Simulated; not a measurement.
# Pd2Br4, PBE0: a self-consistent calculation at fixed positions

Program: an electronic-structure code (development build), plane waves with its own PAW datasets. The cell is a known structure type with other elements put in, at an estimated volume. It was generated, and needn't be a real material.

## Input

Lengths are in Å, energies in eV and positions fractional. Keys for the starting density, mixing and convergence are left out.

```yaml
crystal:
  lattice:
    - [4.017838, 0.0, 0.0]
    - [0.0, 3.522199, 0.0]
    - [0.0, 0.0, 11.600056]
  atoms:
    - { symbol: Pd, position: [0.0, 0.5, 0.0] }
    - { symbol: Pd, position: [0.5, 0.0, 0.5] }
    - { symbol: Br, position: [0.173, 0.0, 0.132] }
    - { symbol: Br, position: [0.327, 0.5, 0.632] }
    - { symbol: Br, position: [0.673, 0.5, 0.368] }
    - { symbol: Br, position: [0.827, 0.0, 0.868] }
kpoints:
  mp_grid: { grid: [3, 4, 1], shift: [0, 0, 0] }
magnetization:
  spin_polarized: false
scf:
  occupations: { method: fermi_dirac, width: 0.0351 }
hamiltonian:
  pseudopotentials: { kind: paw }
  xc: pbe0
basis:
  ecutwfc: 420
```

## Result

The hybrid ran on the mesh above. Its free energy and density were then corrected to a 5×5×2 mesh, by adding the change that a PBE run showed between the two meshes.

- Free energy: -25091.9093 eV per cell, -4181.9849 eV per atom (its zero depends on the PAW datasets)
- Valence electrons: 64
- k-points at the start of the run: 6
- Spin: not polarised

Electrons near each atom are the smooth valence density's integral over a sphere (radii in Å: Pd 1.40, Br 1.40). The spheres may overlap, only waves up to 11 Å⁻¹ are summed, and the values aren't ionic charges.

| Atom | Electrons |
|---|---|
| Pd 1 | 17.35 |
| Pd 2 | 17.35 |
| Br 3 | 6.15 |
| Br 4 | 6.15 |
| Br 5 | 6.15 |
| Br 6 | 6.15 |

Long-wave Fourier components of the smooth valence density, as the integral over the cell of the density times exp(-iG·r), in electrons:

| h k l | d, Å | Re | Im |
|---|---|---|---|
| 0 0 2 | 5.800 | 29.7 | 0.00 |
| 1 0 1 | 3.797 | 31.8 | 0.00 |
| 1 0 -1 | 3.797 | 31.8 | 0.00 |
| 0 1 1 | 3.370 | -15.9 | 0.00 |
| 0 1 -1 | 3.370 | -15.9 | 0.00 |
| 1 0 2 | 3.303 | -11.4 | 0.00 |
| 1 0 -2 | 3.303 | 11.4 | 0.00 |
| 0 0 4 | 2.900 | 12.2 | 0.00 |
| 1 0 3 | 2.786 | 18.2 | 0.00 |
| 1 0 -3 | 2.786 | 18.2 | 0.00 |
| 1 1 0 | 2.649 | -16.9 | 0.00 |
| 1 -1 0 | 2.649 | -16.9 | 0.00 |
| 0 1 3 | 2.604 | -27.3 | 0.00 |
| 0 1 -3 | 2.604 | -27.3 | 0.00 |

This state isn't known to be the ground state.
